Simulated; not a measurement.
# Ho4In2Ge4, BLYP: a self-consistent calculation at fixed positions

Program: an electronic-structure code (development build), plane waves with its own PAW datasets. The cell is strained, with displaced atoms. It was generated, and needn't be a real material.

## Input

Lengths are in Å, energies in eV and positions fractional. Keys for the starting density, mixing and convergence are left out.

```yaml
crystal:
  lattice:
    - [7.320232, 0.024933, 0.031463]
    - [0.024933, 7.085908, -0.204717]
    - [0.018038, -0.117368, 4.239095]
  atoms:
    - { symbol: Ho, position: [0.197444, 0.697074, 0.466767] }
    - { symbol: Ho, position: [0.325673, 0.149755, 0.468969] }
    - { symbol: Ho, position: [0.791282, 0.318624, 0.575954] }
    - { symbol: Ho, position: [0.700551, 0.783314, 0.47353] }
    - { symbol: In, position: [0.991455, 0.997115, 0.061688] }
    - { symbol: In, position: [0.483756, 0.488016, 0.05599] }
    - { symbol: Ge, position: [0.375949, 0.881445, 0.992068] }
    - { symbol: Ge, position: [0.133395, 0.378055, 0.035687] }
    - { symbol: Ge, position: [0.636191, 0.119976, 0.01785] }
    - { symbol: Ge, position: [0.861842, 0.630609, 0.976386] }
kpoints:
  mp_grid: { grid: [3, 3, 4], shift: [0.0, 0.5, 0.5] }
magnetization:
  spin_polarized: false
scf:
  occupations: { method: gaussian, width: 0.2673 }
  lower_state_search: "off"
hamiltonian:
  pseudopotentials: { kind: paw }
  xc: blyp
basis:
  ecutwfc: 420
```

## Result

- Free energy: -73809.3442 eV per cell, -7380.9344 eV per atom (its zero depends on the PAW datasets)
- Energy extrapolated to zero smearing: -73807.9300 eV per cell
- Valence electrons: 166
- k-points at the start of the run: 18
- Spin: not polarised

Electrons near each atom are the smooth valence density's integral over a sphere (radii in Å: Ho 1.40, In 1.40, Ge 1.40). The spheres may overlap, only waves up to 11 Å⁻¹ are summed, and the values aren't ionic charges.

| Atom | Electrons |
|---|---|
| Ho 1 | 19.06 |
| Ho 2 | 19.07 |
| Ho 3 | 19.09 |
| Ho 4 | 19.14 |
| In 5 | 11.59 |
| In 6 | 11.63 |
| Ge 7 | 13.22 |
| Ge 8 | 13.04 |
| Ge 9 | 13.22 |
| Ge 10 | 13.23 |

Long-wave Fourier components of the smooth valence density, as its integral over the cell times exp(-iG·r), in electrons:

| h k l | d, Å | Re | Im |
|---|---|---|---|
| 1 0 0 | 7.320 | -4.15 | 1.98 |
| 0 1 0 | 7.077 | 1.84 | 3.71 |
| 1 1 0 | 5.107 | -10.9 | -1.98 |
| 1 -1 0 | 5.070 | -13.1 | -8.40 |
| 0 0 1 | 4.234 | 0.12 | -10.3 |
| 0 1 -1 | 3.727 | -6.05 | -0.09 |
| 1 0 1 | 3.679 | -9.69 | 2.91 |
| 2 0 0 | 3.660 | -33.7 | 4.55 |
| 1 0 -1 | 3.651 | 14.2 | -1.98 |
| 0 1 1 | 3.546 | 4.66 | -8.65 |
| 0 2 0 | 3.539 | -21.6 | -4.51 |
| 1 -1 1 | 3.327 | 8.52 | -3.35 |
| 1 1 -1 | 3.316 | -5.88 | 2.47 |
| 2 1 0 | 3.261 | 6.69 | 0.90 |

This state isn't known to be the ground state.
